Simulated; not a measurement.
# Se4As4Ni4, r2SCAN: a self-consistent calculation at fixed positions

Program: an electronic-structure code (development build), plane waves with its own PAW datasets. The cell is a known structure type with other elements put in, then strained and with its atoms displaced. It was generated, and needn't be a real material.

## Input

Lengths are in Å, energies in eV and positions fractional. Keys for the starting density, mixing and convergence are left out.

```yaml
crystal:
  lattice:
    - [5.835189, 0.0162, -0.074782]
    - [0.0162, 5.854573, 0.029799]
    - [-0.074782, 0.029799, 5.813334]
  atoms:
    - { symbol: Se, position: [0.641492, 0.657703, 0.637046] }
    - { symbol: Se, position: [0.857929, 0.360081, 0.122826] }
    - { symbol: Se, position: [0.171133, 0.858573, 0.355461] }
    - { symbol: Se, position: [0.389562, 0.128671, 0.869171] }
    - { symbol: As, position: [0.407578, 0.413639, 0.391841] }
    - { symbol: As, position: [0.066737, 0.600726, 0.898143] }
    - { symbol: As, position: [0.912796, 0.073343, 0.574355] }
    - { symbol: As, position: [0.591688, 0.9029, 0.080092] }
    - { symbol: Ni, position: [0.986726, 0.003987, 0.029303] }
    - { symbol: Ni, position: [0.508187, 0.989143, 0.493579] }
    - { symbol: Ni, position: [0.462992, 0.478778, 0.026894] }
    - { symbol: Ni, position: [0.018495, 0.51469, 0.476234] }
kpoints:
  mp_grid: { grid: [3, 3, 3], shift: [0.0, 0.0, 0.0] }
magnetization:
  spin_polarized: false
scf:
  occupations: { method: fermi_dirac, width: 0.0145 }
  lower_state_search: "off"
hamiltonian:
  pseudopotentials: { kind: paw }
  xc: r2scan
basis:
  ecutwfc: 500
```

## Result

- Free energy: -64752.2361 eV per cell, -5396.0197 eV per atom (its zero depends on the PAW datasets)
- Energy extrapolated to zero smearing: -64752.2320 eV per cell
- Valence electrons: 196
- k-points at the start of the run: 14
- Spin: not polarised

Electrons near each atom are the smooth valence density's integral over a sphere (radii in Å: Se 1.40, As 1.40, Ni 1.38). The spheres may overlap, only waves up to 11 Å⁻¹ are summed, and the values aren't ionic charges.

| Atom | Electrons |
|---|---|
| Se 1 | 15.23 |
| Se 2 | 15.32 |
| Se 3 | 15.38 |
| Se 4 | 15.43 |
| As 5 | 14.22 |
| As 6 | 14.17 |
| As 7 | 14.02 |
| As 8 | 14.38 |
| Ni 9 | 17.88 |
| Ni 10 | 18.06 |
| Ni 11 | 17.96 |
| Ni 12 | 17.79 |

Long-wave Fourier components of the smooth valence density, as the integral over the cell of the density times exp(-iG·r), in electrons:

| h k l | d, Å | Re | Im |
|---|---|---|---|
| 0 1 0 | 5.854 | 2.78 | 4.41 |
| 1 0 0 | 5.834 | -2.69 | -1.56 |
| 0 0 1 | 5.812 | 1.64 | -9.70 |
| 1 0 -1 | 4.171 | 4.70 | 5.62 |
| 0 1 1 | 4.146 | -3.96 | -7.50 |
| 1 1 0 | 4.144 | -3.00 | 5.39 |
| 1 -1 0 | 4.120 | -3.72 | 1.00 |
| 0 1 -1 | 4.103 | 1.86 | -12.8 |
| 1 0 1 | 4.065 | -5.08 | -1.43 |
| 1 -1 -1 | 3.402 | 15.5 | -11.9 |
| 1 1 -1 | 3.392 | 18.6 | 23.4 |
| 1 1 1 | 3.357 | 17.0 | -16.7 |
| 1 -1 1 | 3.322 | 19.5 | 6.05 |
| 0 2 0 | 2.927 | 61.0 | 3.47 |

This state isn't known to be the ground state. Spin polarisation was switched off, and a magnetic state may lie much lower.
